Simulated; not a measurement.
# B3Fe2Ti, a composed functional: a self-consistent calculation at fixed positions

Program: an electronic-structure code (development build), plane waves with its own PAW datasets. The cell is a crystal's, with a point defect. It was generated, and needn't be a real material.

## Input

Lengths are in Å, energies in eV and positions fractional. Keys for the starting density, mixing and convergence are left out.

```yaml
crystal:
  lattice:
    - [-0.000454, -0.016669, 3.095025]
    - [3.136317, -0.006376, -0.000476]
    - [1.555442, 6.372213, -1.583223]
  atoms:
    - { symbol: B, position: [0.903661, 0.566916, 0.84518] }
    - { symbol: B, position: [0.3568, 0.663956, 0.740001] }
    - { symbol: B, position: [0.537595, 0.362965, 0.253786] }
    - { symbol: Fe, position: [0.217558, 0.85571, 0.327937] }
    - { symbol: Fe, position: [0.8892, 0.168521, 0.666237] }
    - { symbol: Ti, position: [0.527241, 0.964669, 0.026056] }
kpoints:
  mp_grid: { grid: [6, 6, 3], shift: [0.0, 0.0, 0.5] }
magnetization:
  spin_polarized: false
scf:
  occupations: { method: gaussian, width: 0.0485 }
  lower_state_search: "off"
hamiltonian:
  pseudopotentials: { kind: paw }
  xc: { exchange: { rpw86: 0.58, slater: 0.42 }, correlation: pbesol }
basis:
  ecutwfc: 420
```

## Result

- Free energy: -11871.4350 eV per cell, -1978.5725 eV per atom (its zero depends on the PAW datasets)
- Energy extrapolated to zero smearing: -11871.4302 eV per cell
- Valence electrons: 53
- k-points at the start of the run: 56
- Spin: not polarised

Electrons near each atom are the smooth valence density's integral over a sphere (radii in Å: B 1.15, Fe 1.40, Ti 1.40). The spheres may overlap, only waves up to 11 Å⁻¹ are summed, and the values aren't ionic charges.

| Atom | Electrons |
|---|---|
| B 1 | 3.48 |
| B 2 | 3.28 |
| B 3 | 2.99 |
| Fe 4 | 16.01 |
| Fe 5 | 16.28 |
| Ti 6 | 11.47 |

Long-wave Fourier components of the smooth valence density, as its integral over the cell times exp(-iG·r), in electrons:

| h k l | d, Å | Re | Im |
|---|---|---|---|
| 0 0 1 | 6.367 | -2.66 | 0.08 |
| 0 0 2 | 3.183 | -8.94 | -1.67 |
| 0 1 0 | 3.048 | 17.1 | 1.38 |
| 0 1 1 | 3.042 | 14.5 | -0.79 |
| 1 0 -1 | 3.015 | 3.48 | -4.95 |
| 1 0 0 | 3.000 | 2.76 | -2.67 |
| 0 1 -1 | 2.527 | -13.0 | 5.16 |
| 0 1 2 | 2.518 | -12.9 | -0.96 |
| 1 0 -2 | 2.514 | -23.2 | 6.05 |
| 1 0 1 | 2.488 | -24.1 | 9.90 |
| 1 -1 -1 | 2.203 | 12.8 | -3.31 |
| 1 1 0 | 2.203 | 11.8 | -7.48 |
| 0 0 3 | 2.122 | 21.5 | -1.42 |
| 1 1 -1 | 2.088 | -12.7 | 2.34 |

This state isn't known to be the ground state.
